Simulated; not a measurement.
# SiCaO4Li2, a composed functional: a self-consistent calculation at fixed positions

Program: an electronic-structure code (development build), plane waves with its own PAW datasets. The cell is strained, with displaced atoms. It was generated, and needn't be a real material.

## Input

Lengths are in Å, energies in eV and positions fractional. Keys for the starting density, mixing and convergence are left out.

```yaml
crystal:
  lattice:
    - [-2.562424, 2.503595, 3.250306]
    - [2.469515, -2.535598, 3.202913]
    - [2.516342, 2.489515, -3.275209]
  atoms:
    - { symbol: Si, position: [0.989002, 0.971008, 0.985193] }
    - { symbol: Ca, position: [0.489175, 0.516092, 0.01396] }
    - { symbol: O, position: [0.30767, 0.311896, 0.370806] }
    - { symbol: O, position: [0.674186, 0.048291, 0.974458] }
    - { symbol: O, position: [0.936419, 0.918515, 0.591875] }
    - { symbol: O, position: [0.071304, 0.682069, 0.003971] }
    - { symbol: Li, position: [0.752406, 0.246108, 0.45655] }
    - { symbol: Li, position: [0.248567, 0.749147, 0.493208] }
kpoints:
  mp_grid: { grid: [3, 3, 3], shift: [0, 0, 0] }
magnetization:
  spin_polarized: false
scf:
  occupations: { method: fermi_dirac }
hamiltonian:
  pseudopotentials: { kind: paw }
  xc:
    exchange: pbe
    correlation: pbe
    exx: { coeff: 0.298, omega: 0.231 }
basis:
  ecutwfc: 420
```

## Result

The hybrid ran on the mesh above. Its free energy and density were then corrected to a 5×5×5 mesh, by adding the change that a PBE run showed between the two meshes.

- Free energy: -5143.6452 eV per cell, -642.9556 eV per atom (its zero depends on the PAW datasets)
- Valence electrons: 44
- k-points at the start of the run: 14
- Spin: not polarised

Electrons near each atom are the smooth valence density's integral over a sphere (radii in Å: Si 1.40, Ca 1.40, O 0.95, Li 1.40). The spheres may overlap, only waves up to 11 Å⁻¹ are summed, and the values aren't ionic charges.

| Atom | Electrons |
|---|---|
| Si 1 | 8.19 |
| Ca 2 | 8.59 |
| O 3 | 5.92 |
| O 4 | 5.94 |
| O 5 | 5.88 |
| O 6 | 6.01 |
| Li 7 | 3.53 |
| Li 8 | 3.93 |

Long-wave Fourier components of the smooth valence density, as the integral over the cell of the density times exp(-iG·r), in electrons:

| h k l | d, Å | Re | Im |
|---|---|---|---|
| 1 0 -1 | 4.000 | -0.50 | -0.47 |
| 0 1 -1 | 3.968 | 0.19 | -0.23 |
| 1 0 0 | 3.929 | 0.23 | -0.86 |
| 0 1 0 | 3.890 | 0.35 | 1.89 |
| 1 -1 0 | 3.560 | 6.22 | 0.92 |
| 0 0 1 | 3.494 | 5.94 | -1.30 |
| 1 1 -1 | 3.225 | 2.77 | 1.06 |
| 1 -1 1 | 2.496 | -3.56 | 0.26 |
| 1 -1 -1 | 2.492 | -3.36 | 2.19 |
| 2 0 -1 | 2.406 | 7.36 | -12.9 |
| 1 1 -2 | 2.404 | 9.50 | 13.5 |
| 0 2 -1 | 2.375 | 8.53 | -14.1 |
| 1 1 0 | 2.338 | 7.07 | 13.0 |
| 2 -1 -1 | 2.136 | -7.10 | -6.51 |

This state isn't known to be the ground state.
